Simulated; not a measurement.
# La4Ni4O12, r2SCAN: a self-consistent calculation at fixed positions

Program: an electronic-structure code (development build), plane waves with its own PAW datasets. The cell is a slab in vacuum. It was generated, and needn't be a real material.

## Input

Lengths are in Å, energies in eV and positions fractional. Keys for the starting density, mixing and convergence are left out.

```yaml
crystal:
  lattice:
    - [5.400762, 0.0, 0.0]
    - [2.676446, -4.787889, 0.0]
    - [0.0, 0.0, 23.653576]
  atoms:
    - { symbol: La, position: [0.443858, 0.498257, 0.127995] }
    - { symbol: La, position: [0.685969, 0.882893, 0.305352] }
    - { symbol: La, position: [0.751868, 0.798599, 0.030496] }
    - { symbol: La, position: [0.090522, 0.121788, 0.210745] }
    - { symbol: Ni, position: [0.157329, 0.081573, 0.0838], spin: 2.0 }
    - { symbol: Ni, position: [0.361397, 0.510653, 0.257412], spin: 2.0 }
    - { symbol: Ni, position: [0.839035, 0.796085, 0.160078], spin: 2.0 }
    - { symbol: Ni, position: [0.058545, 0.191545, 0.354958], spin: 2.0 }
    - { symbol: O, position: [0.319631, 0.793529, 0.034263] }
    - { symbol: O, position: [0.575901, 0.13244, 0.225413] }
    - { symbol: O, position: [0.885565, 0.012625, 0.126723] }
    - { symbol: O, position: [0.19092, 0.402252, 0.305417] }
    - { symbol: O, position: [0.839949, 0.296112, 0.024513] }
    - { symbol: O, position: [0.072186, 0.632374, 0.203977] }
    - { symbol: O, position: [0.927445, 0.523556, 0.101285] }
    - { symbol: O, position: [0.195001, 0.8718, 0.293034] }
    - { symbol: O, position: [0.291716, 0.2812, 0.034588] }
    - { symbol: O, position: [0.654401, 0.535577, 0.206502] }
    - { symbol: O, position: [0.390432, 0.036183, 0.128932] }
    - { symbol: O, position: [0.724685, 0.353913, 0.307935] }
kpoints:
  mp_grid: { grid: [4, 4, 1], shift: [0.0, 0.5, 0.0] }
magnetization:
  spin_polarized: true
scf:
  occupations: { method: fermi_dirac }
hamiltonian:
  pseudopotentials: { kind: paw }
  xc: r2scan
basis:
  ecutwfc: 500
```

## Result

- Free energy: -55265.3303 eV per cell, -2763.2665 eV per atom (its zero depends on the PAW datasets)
- Energy extrapolated to zero smearing: -55265.2484 eV per cell
- Valence electrons: 188
- k-points at the start of the run: 8
- Spin: collinear
- Total spin moment of the cell: about 0.4 μB

Electrons near each atom are the smooth valence density's integral over a sphere (radii in Å: La 1.40, Ni 1.38, O 0.95). The spheres may overlap, only waves up to 11 Å⁻¹ are summed, and the values aren't ionic charges. The spin moments are the program's own, from other spheres that don't overlap.

| Atom | Electrons | Spin moment, μB |
|---|---|---|
| La 1 | 8.23 | 0.00 |
| La 2 | 8.13 | 0.00 |
| La 3 | 8.26 | 0.01 |
| La 4 | 8.31 | 0.00 |
| Ni 5 | 19.42 | 0.32 |
| Ni 6 | 18.78 | -1.06 |
| Ni 7 | 20.31 | 0.47 |
| Ni 8 | 17.42 | 1.22 |
| O 9 | 5.63 | -0.04 |
| O 10 | 5.71 | 0.03 |
| O 11 | 5.99 | 0.03 |
| O 12 | 5.72 | 0.08 |
| O 13 | 5.44 | -0.62 |
| O 14 | 6.03 | -0.01 |
| O 15 | 5.74 | 0.06 |
| O 16 | 5.71 | 0.04 |
| O 17 | 5.49 | -0.34 |
| O 18 | 5.73 | 0.00 |
| O 19 | 5.92 | -0.03 |
| O 20 | 5.61 | 0.09 |

Long-wave Fourier components of the smooth valence density, as its integral over the cell times exp(-iG·r), in electrons:

| h k l | d, Å | Re | Im |
|---|---|---|---|
| 0 0 1 | 23.654 | 59.5 | -137 |
| 0 0 2 | 11.827 | -40.4 | -46.3 |
| 0 0 3 | 7.885 | 10.8 | -8.91 |
| 0 0 4 | 5.913 | -3.33 | -35.8 |
| 0 1 0 | 4.788 | 8.06 | -8.73 |
| 0 0 5 | 4.731 | -15.5 | -3.37 |
| 1 0 0 | 4.714 | 22.0 | -13.9 |
| 1 1 0 | 4.694 | -1.32 | -10.1 |
| 0 1 1 | 4.693 | 5.38 | 10.5 |
| 0 1 -1 | 4.693 | 14.6 | 10.7 |
| 1 0 1 | 4.623 | -6.71 | -12.9 |
| 1 0 -1 | 4.623 | 13.3 | 13.9 |
| 1 1 1 | 4.604 | -6.20 | -4.33 |
| 1 1 -1 | 4.604 | -9.37 | 1.36 |

This state isn't known to be the ground state.
